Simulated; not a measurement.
# I2F2Cl2, PBEsol: a self-consistent calculation at fixed positions

Program: an electronic-structure code (development build), plane waves with its own PAW datasets. The cell is a known structure type with other elements put in, at an estimated volume. It was generated, and needn't be a real material.

## Input

Lengths are in Å, energies in eV and positions fractional. Keys for the starting density, mixing and convergence are left out.

```yaml
crystal:
  lattice:
    - [4.401315, 0.0, 0.0]
    - [0.0, 4.401315, 0.0]
    - [0.0, 0.0, 7.750002]
  atoms:
    - { symbol: I, position: [0.0, 0.5, 0.2] }
    - { symbol: I, position: [0.5, 0.0, 0.8] }
    - { symbol: F, position: [0.0, 0.0, 0.0] }
    - { symbol: F, position: [0.5, 0.5, 0.0] }
    - { symbol: Cl, position: [0.0, 0.5, 0.65] }
    - { symbol: Cl, position: [0.5, 0.0, 0.35] }
kpoints:
  mp_grid: { grid: [4, 4, 3], shift: [0.5, 0.5, 0.5] }
magnetization:
  spin_polarized: false
scf:
  occupations: { method: fermi_dirac, width: 0.0237 }
  lower_state_search: "off"
hamiltonian:
  pseudopotentials: { kind: paw }
  xc: pbesol
basis:
  ecutwfc: 420
```

## Result

- Free energy: -18581.2319 eV per cell, -3096.8720 eV per atom (its zero depends on the PAW datasets)
- Energy extrapolated to zero smearing: -18581.2196 eV per cell
- Valence electrons: 62
- k-points at the start of the run: 6
- Spin: not polarised

Electrons near each atom are the smooth valence density's integral over a sphere (radii in Å: I 1.40, F 0.96, Cl 1.28). The spheres may overlap, only waves up to 11 Å⁻¹ are summed, and the values aren't ionic charges.

| Atom | Electrons |
|---|---|
| I 1 | 14.61 |
| I 2 | 14.61 |
| F 3 | 6.52 |
| F 4 | 6.52 |
| Cl 5 | 5.94 |
| Cl 6 | 5.94 |

Long-wave Fourier components of the smooth valence density, as its integral over the cell times exp(-iG·r), in electrons:

| h k l | d, Å | Re | Im |
|---|---|---|---|
| 0 0 1 | 7.750 | 15.6 | 0.00 |
| 0 0 2 | 3.875 | -10.0 | 0.00 |
| 0 1 1 | 3.827 | 0.00 | 15.2 |
| 0 1 -1 | 3.827 | 0.00 | -15.2 |
| 1 0 1 | 3.827 | 0.00 | -15.2 |
| 1 0 -1 | 3.827 | 0.00 | 15.2 |
| 1 1 0 | 3.112 | -16.7 | 0.00 |
| 1 -1 0 | 3.112 | -16.7 | 0.00 |
| 0 1 2 | 2.908 | 0.00 | 17.5 |
| 0 1 -2 | 2.908 | 0.00 | -17.5 |
| 1 0 2 | 2.908 | 0.00 | -17.5 |
| 1 0 -2 | 2.908 | 0.00 | 17.5 |
| 1 1 1 | 2.888 | 8.46 | 0.00 |
| 1 1 -1 | 2.888 | 8.46 | 0.00 |

This state isn't known to be the ground state.
